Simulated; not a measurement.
# Te, PBE: a self-consistent calculation at fixed positions

Program: an electronic-structure code (development build), plane waves with its own PAW datasets. The system is an isolated atom, molecule or cluster in a periodic box.

## Input

Lengths are in Å, energies in eV and positions fractional. Keys for the starting density, mixing and convergence are left out.

```yaml
crystal:
  lattice:
    - [11.039641, 0.0, 0.0]
    - [0.0, 9.40976, 0.0]
    - [0.0, 0.0, 9.219653]
  atoms:
    - { symbol: Te, position: [0.339024, 0.957094, 0.774286] }
kpoints:
  mp_grid: { grid: [1, 1, 1], shift: [0.0, 0.0, 0.0] }
magnetization:
  spin_polarized: false
scf:
  occupations: { method: fermi_dirac }
  lower_state_search: "off"
hamiltonian:
  pseudopotentials: { kind: paw }
  xc: pbe
basis:
  ecutwfc: 420
```

## Result

- Free energy: -6977.2049 eV per cell, -6977.2049 eV per atom (its zero depends on the PAW datasets)
- Energy extrapolated to zero smearing: -6977.0140 eV per cell
- Valence electrons: 16
- k-points at the start of the run: 1
- Spin: not polarised

Electrons near each atom are the smooth valence density's integral over a sphere (radii in Å: Te 1.40). The spheres may overlap, only waves up to 11 Å⁻¹ are summed, and the values aren't ionic charges.

| Atom | Electrons |
|---|---|
| Te 1 | 13.81 |

Long-wave Fourier components of the smooth valence density, as its integral over the cell times exp(-iG·r), in electrons:

| h k l | d, Å | Re | Im |
|---|---|---|---|
| 1 0 0 | 11.040 | -8.08 | -12.9 |
| 0 1 0 | 9.410 | 14.4 | 3.98 |
| 0 0 1 | 9.220 | 2.27 | 14.7 |
| 1 1 0 | 7.161 | -4.07 | -13.7 |
| 1 -1 0 | 7.161 | -10.5 | -9.63 |
| 1 0 1 | 7.076 | 10.8 | -9.29 |
| 1 0 -1 | 7.076 | -13.1 | 5.63 |
| 0 1 1 | 6.585 | -1.63 | 13.9 |
| 0 1 -1 | 6.585 | 5.73 | -12.7 |
| 1 1 1 | 5.656 | 12.1 | -5.72 |
| 1 1 -1 | 5.656 | -13.2 | 1.83 |
| 1 -1 1 | 5.656 | 7.43 | -11.1 |
| 1 -1 -1 | 5.656 | -10.4 | 8.37 |
| 2 0 0 | 5.520 | -5.79 | 11.9 |

This state isn't known to be the ground state.
